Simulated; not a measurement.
# Ge2Zn2K2, a composed functional: a self-consistent calculation at fixed positions

Program: an electronic-structure code (development build), plane waves with its own PAW datasets. The cell is a known structure type with other elements put in, at an estimated volume. It was generated, and needn't be a real material.

## Input

Lengths are in Å, energies in eV and positions fractional. Keys for the starting density, mixing and convergence are left out.

```yaml
crystal:
  lattice:
    - [2.020366, 3.499374, 0.0]
    - [-2.020366, 3.499374, 0.0]
    - [0.0, 0.0, 10.017856]
  atoms:
    - { symbol: Ge, position: [0.3333, 0.3334, 0.25] }
    - { symbol: Ge, position: [0.6666, 0.6667, 0.75] }
    - { symbol: Zn, position: [0.3333, 0.3334, 0.75] }
    - { symbol: Zn, position: [0.6666, 0.6667, 0.25] }
    - { symbol: K, position: [0.0, 0.0, 0.0] }
    - { symbol: K, position: [0.0, 0.0, 0.5] }
kpoints:
  mp_grid: { grid: [5, 5, 2], shift: [0.0, 0.0, 0.0] }
magnetization:
  spin_polarized: false
scf:
  occupations: { method: fermi_dirac }
  lower_state_search: "off"
hamiltonian:
  pseudopotentials: { kind: paw }
  xc: { exchange: r2scan, correlation: pbesol }
basis:
  ecutwfc: 500
```

## Result

- Free energy: -18369.5712 eV per cell, -3061.5952 eV per atom (its zero depends on the PAW datasets)
- Energy extrapolated to zero smearing: -18369.5259 eV per cell
- Valence electrons: 70
- k-points at the start of the run: 18
- Spin: not polarised

Electrons near each atom are the smooth valence density's integral over a sphere (radii in Å: Ge 1.40, Zn 1.40, K 1.40). The spheres may overlap, only waves up to 11 Å⁻¹ are summed, and the values aren't ionic charges.

| Atom | Electrons |
|---|---|
| Ge 1 | 13.11 |
| Ge 2 | 13.11 |
| Zn 3 | 11.51 |
| Zn 4 | 11.51 |
| K 5 | 7.85 |
| K 6 | 7.85 |

Long-wave Fourier components of the smooth valence density, as its integral over the cell times exp(-iG·r), in electrons:

| h k l | d, Å | Re | Im |
|---|---|---|---|
| 0 0 2 | 5.009 | -31.1 | 0.00 |
| 0 1 0 | 3.499 | -8.19 | 0.01 |
| 1 0 0 | 3.499 | -8.19 | -0.01 |
| 1 1 0 | 3.499 | -8.19 | 0.00 |
| 0 1 1 | 3.304 | -2.42 | 0.00 |
| 0 1 -1 | 3.304 | 2.42 | 0.00 |
| 1 0 1 | 3.304 | -2.42 | 0.00 |
| 1 0 -1 | 3.304 | 2.42 | 0.00 |
| 1 1 1 | 3.304 | 2.42 | 0.00 |
| 1 1 -1 | 3.304 | -2.42 | 0.00 |
| 0 1 2 | 2.869 | 27.4 | -0.01 |
| 0 1 -2 | 2.869 | 27.4 | -0.01 |
| 1 0 2 | 2.869 | 27.4 | 0.01 |
| 1 0 -2 | 2.869 | 27.4 | 0.01 |

This state isn't known to be the ground state.
